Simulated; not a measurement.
# Li2Ga4Pd2, a composed functional: a self-consistent calculation at fixed positions

Program: an electronic-structure code (development build), plane waves with its own PAW datasets. The cell is disordered. It was generated, and needn't be a real material.

## Input

Lengths are in Å, energies in eV and positions fractional. Keys for the starting density, mixing and convergence are left out.

```yaml
crystal:
  lattice:
    - [4.420999, 0.000969, -0.609616]
    - [0.037401, 4.977328, -0.498283]
    - [-0.282621, -0.337355, 5.136745]
  atoms:
    - { symbol: Li, position: [0.075319, 0.13536, 0.222639] }
    - { symbol: Li, position: [0.526244, 0.016442, 0.58542] }
    - { symbol: Ga, position: [0.031275, 0.2058, 0.761386] }
    - { symbol: Ga, position: [0.565582, 0.294033, 0.191677] }
    - { symbol: Ga, position: [0.885993, 0.684099, 0.827539] }
    - { symbol: Ga, position: [0.345409, 0.720138, 0.147728] }
    - { symbol: Pd, position: [0.890254, 0.717183, 0.35548] }
    - { symbol: Pd, position: [0.370801, 0.503191, 0.598188] }
kpoints:
  mp_grid: { grid: [4, 4, 4], shift: [0.0, 0.5, 0.5] }
magnetization:
  spin_polarized: false
scf:
  occupations: { method: fermi_dirac }
  lower_state_search: "off"
hamiltonian:
  pseudopotentials: { kind: paw }
  xc: { exchange: r2scan, correlation: pbe }
basis:
  ecutwfc: 500
```

## Result

- Free energy: -29540.6628 eV per cell, -3692.5829 eV per atom (its zero depends on the PAW datasets)
- Energy extrapolated to zero smearing: -29540.6230 eV per cell
- Valence electrons: 94
- k-points at the start of the run: 32
- Spin: not polarised

Electrons near each atom are the smooth valence density's integral over a sphere (radii in Å: Li 1.40, Ga 1.40, Pd 1.40). The spheres may overlap, only waves up to 11 Å⁻¹ are summed, and the values aren't ionic charges.

| Atom | Electrons |
|---|---|
| Li 1 | 3.39 |
| Li 2 | 3.26 |
| Ga 3 | 12.14 |
| Ga 4 | 12.21 |
| Ga 5 | 12.37 |
| Ga 6 | 12.45 |
| Pd 7 | 17.65 |
| Pd 8 | 17.57 |

Long-wave Fourier components of the smooth valence density, as its integral over the cell times exp(-iG·r), in electrons:

| h k l | d, Å | Re | Im |
|---|---|---|---|
| 0 0 1 | 4.993 | -6.78 | -2.74 |
| 0 1 0 | 4.934 | -20.8 | 12.8 |
| 1 0 0 | 4.381 | 3.77 | -1.60 |
| 0 1 -1 | 3.838 | -1.89 | 0.37 |
| 1 0 -1 | 3.654 | -3.55 | -11.6 |
| 1 -1 0 | 3.293 | 13.3 | -4.29 |
| 1 1 0 | 3.259 | 4.51 | 13.3 |
| 0 1 1 | 3.253 | 15.1 | -4.47 |
| 1 1 -1 | 3.106 | -4.36 | -2.79 |
| 1 0 1 | 3.021 | 4.38 | 13.9 |
| 1 -1 -1 | 2.792 | 5.27 | -13.3 |
| 1 -1 1 | 2.708 | -24.6 | 6.46 |
| 0 0 2 | 2.497 | -20.9 | -7.15 |
| 0 2 0 | 2.467 | -24.4 | -15.2 |

This state isn't known to be the ground state.
